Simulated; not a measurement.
# NC2H3, HSE06: a self-consistent calculation at fixed positions

Program: an electronic-structure code (development build), plane waves with its own PAW datasets. The system is an isolated atom, molecule or cluster in a periodic box.

## Input

Lengths are in Å, energies in eV and positions fractional. Keys for the starting density, mixing and convergence are left out.

```yaml
crystal:
  lattice:
    - [9.547291, 0.0, 0.0]
    - [0.0, 10.124301, 0.0]
    - [0.0, 0.0, 11.213095]
  atoms:
    - { symbol: "N", position: [0.525283069, 0.391560648, 0.392891166] }
    - { symbol: C, position: [0.571476575, 0.434896929, 0.48764943], spin: 1.0 }
    - { symbol: C, position: [0.485140147, 0.527925311, 0.564845546], spin: 1.0 }
    - { symbol: H, position: [0.428523425, 0.412839077, 0.365538677] }
    - { symbol: H, position: [0.548804599, 0.572709363, 0.634461323] }
    - { symbol: H, position: [0.445131767, 0.608439352, 0.50771944] }
kpoints:
  mp_grid: { grid: [1, 1, 1], shift: [0, 0, 0] }
magnetization:
  spin_polarized: true
scf:
  occupations: { method: gaussian, width: 0.0345 }
hamiltonian:
  pseudopotentials: { kind: paw }
  xc: hse06
basis:
  ecutwfc: 420
```

## Result

- Free energy: -929.2119 eV per cell, -154.8687 eV per atom (its zero depends on the PAW datasets)
- Valence electrons: 16
- k-points at the start of the run: 1
- Spin: collinear
- Total spin moment of the cell: about 0.0 μB

Electrons near each atom are the smooth valence density's integral over a sphere (radii in Å: N 1.02, C 1.06, H 0.66). The spheres may overlap, only waves up to 11 Å⁻¹ are summed, and the values aren't ionic charges. The spin moments are the program's own, from other spheres that don't overlap.

| Atom | Electrons | Spin moment, μB |
|---|---|---|
| N 1 | 5.48 | 0.01 |
| C 2 | 4.53 | -0.18 |
| C 3 | 4.20 | 0.12 |
| H 4 | 0.97 | -0.03 |
| H 5 | 0.88 | 0.00 |
| H 6 | 0.85 | -0.01 |

Long-wave Fourier components of the smooth valence density, as its integral over the cell times exp(-iG·r), in electrons:

| h k l | d, Å | Re | Im |
|---|---|---|---|
| 0 0 1 | 11.213 | -13.4 | -1.77 |
| 0 1 0 | 10.124 | -13.3 | -3.48 |
| 1 0 0 | 9.547 | -14.5 | 1.75 |
| 0 1 1 | 7.514 | 8.30 | 3.70 |
| 0 1 -1 | 7.514 | 14.1 | 1.69 |
| 1 0 1 | 7.269 | 12.5 | 0.11 |
| 1 0 -1 | 7.269 | 11.7 | -3.15 |
| 1 1 0 | 6.946 | 13.2 | 1.70 |
| 1 -1 0 | 6.946 | 11.1 | -4.56 |
| 1 1 1 | 5.905 | -8.75 | -2.36 |
| 1 1 -1 | 5.905 | -13.6 | 0.06 |
| 1 -1 1 | 5.905 | -12.2 | 3.06 |
| 1 -1 -1 | 5.905 | -6.18 | 4.29 |
| 0 0 2 | 5.606 | 7.27 | 2.25 |

This state isn't known to be the ground state.
